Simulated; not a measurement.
# Ti2Mn4O8, PBE +U: a self-consistent calculation at fixed positions

Program: an electronic-structure code (development build), plane waves with its own PAW datasets. The cell matches entry 9005232 of the Crystallography Open Database, at 0.962 times its volume per atom.

## Input

Lengths are in Å, energies in eV and positions fractional. Keys for the starting density, mixing and convergence are left out.

```yaml
crystal:
  lattice:
    - [0.0, 4.28312419, 4.28312419]
    - [4.28312419, 0.0, 4.28312419]
    - [4.28312419, 4.28312419, 0.0]
  atoms:
    - { symbol: Ti, position: [0.125, 0.125, 0.125] }
    - { symbol: Ti, position: [0.875, 0.875, 0.875] }
    - { symbol: Mn, position: [0.5, 0.5, 0.5] }
    - { symbol: Mn, position: [0.0, 0.5, 0.5] }
    - { symbol: Mn, position: [0.5, 0.5, 0.0] }
    - { symbol: Mn, position: [0.5, 0.0, 0.5] }
    - { symbol: O, position: [0.2611, 0.2611, 0.2611] }
    - { symbol: O, position: [0.2833, 0.7389, 0.7389] }
    - { symbol: O, position: [0.2611, 0.2611, 0.7167] }
    - { symbol: O, position: [0.7389, 0.2833, 0.7389] }
    - { symbol: O, position: [0.7167, 0.2611, 0.2611] }
    - { symbol: O, position: [0.7389, 0.7389, 0.7389] }
    - { symbol: O, position: [0.2611, 0.7167, 0.2611] }
    - { symbol: O, position: [0.7389, 0.7389, 0.2833] }
kpoints:
  mp_grid: { grid: [4, 4, 4], shift: [0.0, 0.0, 0.0] }
magnetization:
  spin_polarized: true
scf:
  occupations: { method: fermi_dirac, width: 0.0116 }
hamiltonian:
  pseudopotentials: { kind: paw }
  xc: pbe
  hubbard:
    projectors: all-electron-ortho-atomic
    sites:
      - { species: Mn, l: d, u_eff: 1.54 }
      - { species: Ti, l: d, u_eff: 4.39 }
basis:
  ecutwfc: 420
```

## Result

- Free energy: -25132.2672 eV per cell, -1795.1619 eV per atom (its zero depends on the PAW datasets)
- Energy extrapolated to zero smearing: -25132.2656 eV per cell
- Valence electrons: 132
- k-points at the start of the run: 36 (the crystal's symmetry wasn't imposed)
- Spin: collinear
- Total spin moment of the cell: about 20.0 μB

Electrons near each atom are the smooth valence density's integral over a sphere (radii in Å: Ti 1.40, Mn 1.40, O 0.95). The spheres may overlap, only waves up to 11 Å⁻¹ are summed, and the values aren't ionic charges. The spin moments are the program's own, from other spheres that don't overlap.

| Atom | Electrons | Spin moment, μB |
|---|---|---|
| Ti 1 | 11.12 | 0.87 |
| Ti 2 | 11.12 | 0.87 |
| Mn 3 | 14.75 | 3.75 |
| Mn 4 | 14.75 | 3.75 |
| Mn 5 | 14.75 | 3.75 |
| Mn 6 | 14.75 | 3.75 |
| O 7 | 5.75 | 0.02 |
| O 8 | 5.75 | 0.02 |
| O 9 | 5.75 | 0.02 |
| O 10 | 5.75 | 0.02 |
| O 11 | 5.75 | 0.02 |
| O 12 | 5.75 | 0.02 |
| O 13 | 5.75 | 0.02 |
| O 14 | 5.75 | 0.02 |

Long-wave Fourier components of the smooth valence density, as its integral over the cell times exp(-iG·r), in electrons:

| h k l | d, Å | Re | Im |
|---|---|---|---|
| 0 0 1 | 4.946 | -16.6 | 0.00 |
| 0 1 0 | 4.946 | -16.6 | 0.00 |
| 1 0 0 | 4.946 | -16.6 | 0.00 |
| 1 1 1 | 4.946 | 16.6 | 0.00 |
| 1 2 1 | 3.029 | -15.1 | 0.00 |
| 2 1 1 | 3.029 | -15.3 | 0.00 |
| 0 1 -1 | 3.029 | 15.3 | 0.00 |
| 1 0 -1 | 3.029 | 15.1 | 0.00 |
| 1 1 2 | 3.029 | -15.1 | 0.00 |
| 1 -1 0 | 3.029 | 15.1 | 0.00 |
| 0 1 2 | 2.583 | -26.6 | 0.00 |
| 0 2 1 | 2.583 | -26.6 | 0.00 |
| 1 0 2 | 2.583 | -26.8 | 0.00 |
| 1 1 -1 | 2.583 | 26.8 | 0.00 |

This state isn't known to be the ground state.
